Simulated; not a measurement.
# La2, a composed functional: a self-consistent calculation at fixed positions

Program: an electronic-structure code (development build), plane waves with its own PAW datasets. The cell matches entry 9010986 of the Crystallography Open Database, at 1.048 times its volume per atom.

## Input

Lengths are in Å, energies in eV and positions fractional. Keys for the starting density, mixing and convergence are left out.

```yaml
crystal:
  lattice:
    - [3.82964685, 0.0, 0.0]
    - [-1.91482342, 3.31657575, 0.0]
    - [0.0, 0.0, 12.35137295]
  atoms:
    - { symbol: La, position: [0.33333, 0.66667, 0.25] }
    - { symbol: La, position: [0.66666, 0.33333, 0.75] }
kpoints:
  mp_grid: { grid: [5, 5, 2], shift: [0.0, 0.0, 0.0] }
magnetization:
  spin_polarized: false
scf:
  occupations: { method: fermi_dirac }
  lower_state_search: "off"
hamiltonian:
  pseudopotentials: { kind: paw }
  xc: { exchange: r2scan, correlation: pbe }
basis:
  ecutwfc: 500
```

## Result

- Free energy: -12525.0531 eV per cell, -6262.5265 eV per atom (its zero depends on the PAW datasets)
- Energy extrapolated to zero smearing: -12524.9037 eV per cell
- Valence electrons: 22
- k-points at the start of the run: 10
- Spin: not polarised

Electrons near each atom are the smooth valence density's integral over a sphere (radii in Å: La 1.40). The spheres may overlap, only waves up to 11 Å⁻¹ are summed, and the values aren't ionic charges.

| Atom | Electrons |
|---|---|
| La 1 | 8.14 |
| La 2 | 8.14 |

Long-wave Fourier components of the smooth valence density, as its integral over the cell times exp(-iG·r), in electrons:

| h k l | d, Å | Re | Im |
|---|---|---|---|
| 0 0 2 | 6.176 | -16.6 | 0.00 |
| 1 -1 0 | 3.317 | -4.37 | 0.00 |
| 0 1 0 | 3.317 | -4.37 | 0.00 |
| 1 0 0 | 3.317 | -4.37 | 0.00 |
| 1 0 1 | 3.203 | -7.29 | 0.00 |
| 1 0 -1 | 3.203 | 7.29 | 0.00 |
| 1 -1 1 | 3.203 | 7.29 | 0.00 |
| 1 -1 -1 | 3.203 | -7.29 | 0.00 |
| 0 1 1 | 3.203 | 7.29 | 0.00 |
| 0 1 -1 | 3.203 | -7.29 | 0.00 |
| 0 0 4 | 3.088 | 9.11 | 0.00 |
| 1 0 2 | 2.922 | 3.74 | 0.00 |
| 1 0 -2 | 2.922 | 3.74 | 0.00 |
| 1 -1 2 | 2.922 | 3.74 | 0.00 |

This state isn't known to be the ground state.
